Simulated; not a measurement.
# N6Er, r2SCAN: a self-consistent calculation at fixed positions

Program: an electronic-structure code (development build), plane waves with its own PAW datasets. The system is an isolated atom, molecule or cluster in a periodic box.

## Input

Lengths are in Å, energies in eV and positions fractional. Keys for the starting density, mixing and convergence are left out.

```yaml
crystal:
  lattice:
    - [15.61916, 0.0, 0.0]
    - [0.0, 15.61916, 0.0]
    - [0.0, 0.0, 15.61916]
  atoms:
    - { symbol: "N", position: [0.5, 0.5, 0.342619394] }
    - { symbol: "N", position: [0.5, 0.342619394, 0.5] }
    - { symbol: "N", position: [0.657380606, 0.5, 0.5] }
    - { symbol: "N", position: [0.342619394, 0.5, 0.5] }
    - { symbol: "N", position: [0.5, 0.657380606, 0.5] }
    - { symbol: "N", position: [0.5, 0.5, 0.657380606] }
    - { symbol: Er, position: [0.5, 0.5, 0.5], spin: 3 }
kpoints:
  mp_grid: { grid: [1, 1, 1], shift: [0.0, 0.0, 0.0] }
magnetization:
  spin_polarized: true
scf:
  occupations: { method: fermi_dirac }
hamiltonian:
  pseudopotentials: { kind: paw }
  xc: r2scan
basis:
  ecutwfc: 500
```

## Result

- Free energy: -14384.7802 eV per cell, -2054.9686 eV per atom (its zero depends on the PAW datasets)
- Energy extrapolated to zero smearing: -14384.7658 eV per cell
- Valence electrons: 52
- k-points at the start of the run: 1 (the crystal's symmetry wasn't imposed)
- Spin: collinear
- Total spin moment of the cell: about -2.0 μB

Electrons near each atom are the smooth valence density's integral over a sphere (radii in Å: N 1.02, Er 1.40). The spheres may overlap, only waves up to 11 Å⁻¹ are summed, and the values aren't ionic charges. The spin moments are the program's own, from other spheres that don't overlap.

| Atom | Electrons | Spin moment, μB |
|---|---|---|
| N 1 | 4.19 | -2.10 |
| N 2 | 4.19 | -2.10 |
| N 3 | 4.19 | 2.07 |
| N 4 | 4.19 | 2.07 |
| N 5 | 4.19 | -2.10 |
| N 6 | 4.19 | -2.10 |
| Er 7 | 19.80 | 2.97 |

Long-wave Fourier components of the smooth valence density, as its integral over the cell times exp(-iG·r), in electrons:

| h k l | d, Å | Re | Im |
|---|---|---|---|
| 0 0 1 | 15.619 | -46.5 | 0.00 |
| 0 1 0 | 15.619 | -46.5 | 0.00 |
| 1 0 0 | 15.619 | -46.5 | 0.00 |
| 0 1 1 | 11.044 | 41.2 | 0.00 |
| 0 1 -1 | 11.044 | 41.2 | 0.00 |
| 1 0 1 | 11.044 | 41.2 | 0.00 |
| 1 0 -1 | 11.044 | 41.2 | 0.00 |
| 1 1 0 | 11.044 | 41.2 | 0.00 |
| 1 -1 0 | 11.044 | 41.2 | 0.00 |
| 1 1 1 | 9.018 | -36.1 | 0.00 |
| 1 1 -1 | 9.018 | -36.1 | 0.00 |
| 1 -1 1 | 9.018 | -36.1 | 0.00 |
| 1 -1 -1 | 9.018 | -36.1 | 0.00 |
| 0 0 2 | 7.810 | 35.1 | 0.00 |

This state isn't known to be the ground state.
